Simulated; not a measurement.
# Si2La2Ir2, PBE: a self-consistent calculation at fixed positions

Program: an electronic-structure code (development build), plane waves with its own PAW datasets. The cell is a known structure type with other elements put in, then strained and with its atoms displaced. It was generated, and needn't be a real material.

## Input

Lengths are in Å, energies in eV and positions fractional. Keys for the starting density, mixing and convergence are left out.

```yaml
crystal:
  lattice:
    - [4.152755, 0.04542, 0.00297]
    - [0.04542, 4.226122, -0.030708]
    - [0.004992, -0.051616, 7.047671]
  atoms:
    - { symbol: Si, position: [0.209128, 0.154349, 0.189376] }
    - { symbol: Si, position: [0.76236, 0.742464, 0.824964] }
    - { symbol: La, position: [0.208274, 0.193951, 0.643075] }
    - { symbol: La, position: [0.689023, 0.72658, 0.293905] }
    - { symbol: Ir, position: [0.785748, 0.253902, 0.977985] }
    - { symbol: Ir, position: [0.287948, 0.761782, 0.998382] }
kpoints:
  mp_grid: { grid: [4, 4, 3], shift: [0.0, 0.5, 0.0] }
magnetization:
  spin_polarized: false
scf:
  occupations: { method: fermi_dirac }
  lower_state_search: "off"
hamiltonian:
  pseudopotentials: { kind: paw }
  xc: pbe
basis:
  ecutwfc: 420
```

## Result

- Free energy: -37645.9124 eV per cell, -6274.3187 eV per atom (its zero depends on the PAW datasets)
- Energy extrapolated to zero smearing: -37645.8475 eV per cell
- Valence electrons: 64
- k-points at the start of the run: 24
- Spin: not polarised

Electrons near each atom are the smooth valence density's integral over a sphere (radii in Å: Si 1.40, La 1.40, Ir 1.40). The spheres may overlap, only waves up to 11 Å⁻¹ are summed, and the values aren't ionic charges.

| Atom | Electrons |
|---|---|
| Si 1 | 4.11 |
| Si 2 | 4.02 |
| La 3 | 8.30 |
| La 4 | 8.46 |
| Ir 5 | 16.26 |
| Ir 6 | 16.42 |

Long-wave Fourier components of the smooth valence density, as its integral over the cell times exp(-iG·r), in electrons:

| h k l | d, Å | Re | Im |
|---|---|---|---|
| 0 0 1 | 7.047 | 25.2 | 0.53 |
| 0 1 0 | 4.225 | 3.08 | 0.69 |
| 1 0 0 | 4.152 | -0.18 | -0.12 |
| 0 1 -1 | 3.647 | -7.78 | 0.82 |
| 0 1 1 | 3.600 | 7.61 | 3.15 |
| 1 0 1 | 3.580 | 3.89 | 4.96 |
| 1 0 -1 | 3.575 | -4.50 | -1.15 |
| 0 0 2 | 3.524 | 14.4 | 1.20 |
| 1 1 0 | 2.994 | 10.6 | -10.7 |
| 1 -1 0 | 2.930 | -9.63 | 3.56 |
| 1 1 -1 | 2.765 | 20.0 | -5.43 |
| 1 1 1 | 2.747 | 18.9 | -2.02 |
| 0 1 -2 | 2.726 | 3.72 | -0.03 |
| 1 -1 1 | 2.716 | -19.4 | 1.31 |

This state isn't known to be the ground state.
